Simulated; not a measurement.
# Nd4Fe2InGe3Se, PBE: a self-consistent calculation at fixed positions

Program: an electronic-structure code (development build), plane waves with its own PAW datasets. The cell is a crystal's, with a point defect. It was generated, and needn't be a real material.

## Input

Lengths are in Å, energies in eV and positions fractional. Keys for the starting density, mixing and convergence are left out.

```yaml
crystal:
  lattice:
    - [-0.026365, 4.407778, 0.030392]
    - [8.073552, -2.252626, -0.013259]
    - [2.135902, -0.061461, -7.050976]
  atoms:
    - { symbol: Nd, position: [0.339438, 0.711494, 0.888875] }
    - { symbol: Nd, position: [0.650806, 0.305164, 0.061608] }
    - { symbol: Nd, position: [0.639984, 0.19015, 0.624515] }
    - { symbol: Nd, position: [0.45869, 0.817512, 0.358142] }
    - { symbol: Fe, position: [0.201002, 0.42691, 0.363791] }
    - { symbol: Fe, position: [0.82704, 0.589351, 0.647746] }
    - { symbol: In, position: [0.967073, 0.005851, 0.008162] }
    - { symbol: Ge, position: [0.095952, 0.151615, 0.349379] }
    - { symbol: Se, position: [0.910601, 0.83169, 0.662537] }
    - { symbol: Ge, position: [0.19797, 0.431741, 0.730438] }
    - { symbol: Ge, position: [0.782357, 0.577825, 0.258641] }
kpoints:
  mp_grid: { grid: [4, 3, 3], shift: [0.0, 0.5, 0.5] }
magnetization:
  spin_polarized: false
scf:
  occupations: { method: fermi_dirac }
  lower_state_search: "off"
hamiltonian:
  pseudopotentials: { kind: paw }
  xc: pbe
basis:
  ecutwfc: 420
```

## Result

- Free energy: -62235.8379 eV per cell, -5657.8034 eV per atom (its zero depends on the PAW datasets)
- Energy extrapolated to zero smearing: -62234.6500 eV per cell
- Valence electrons: 159
- k-points at the start of the run: 19
- Spin: not polarised

Electrons near each atom are the smooth valence density's integral over a sphere (radii in Å: Nd 1.40, Fe 1.40, In 1.40, Ge 1.40, Se 1.40). The spheres may overlap, only waves up to 11 Å⁻¹ are summed, and the values aren't ionic charges.

| Atom | Electrons |
|---|---|
| Nd 1 | 11.63 |
| Nd 2 | 11.54 |
| Nd 3 | 11.53 |
| Nd 4 | 11.51 |
| Fe 5 | 15.67 |
| Fe 6 | 16.16 |
| In 7 | 11.46 |
| Ge 8 | 13.05 |
| Se 9 | 15.60 |
| Ge 10 | 13.06 |
| Ge 11 | 12.94 |

Long-wave Fourier components of the smooth valence density, as its integral over the cell times exp(-iG·r), in electrons:

| h k l | d, Å | Re | Im |
|---|---|---|---|
| 0 1 0 | 7.715 | -20.8 | 4.08 |
| 0 0 1 | 7.051 | -20.5 | 4.37 |
| 0 1 1 | 6.170 | -5.04 | -3.27 |
| 0 1 -1 | 4.585 | 23.8 | 0.32 |
| 1 -1 0 | 4.246 | 12.7 | 3.74 |
| 1 0 0 | 4.229 | 21.1 | 6.32 |
| 0 2 1 | 3.892 | -2.95 | -4.20 |
| 0 2 0 | 3.857 | -0.16 | -0.58 |
| 1 -1 -1 | 3.797 | -12.2 | 3.22 |
| 1 0 1 | 3.738 | -14.7 | 7.39 |
| 0 1 2 | 3.628 | 25.0 | -9.48 |
| 1 0 -1 | 3.526 | -0.71 | -4.10 |
| 0 0 2 | 3.526 | -21.0 | -0.38 |
| 1 -1 1 | 3.497 | 2.07 | -7.50 |

This state isn't known to be the ground state.
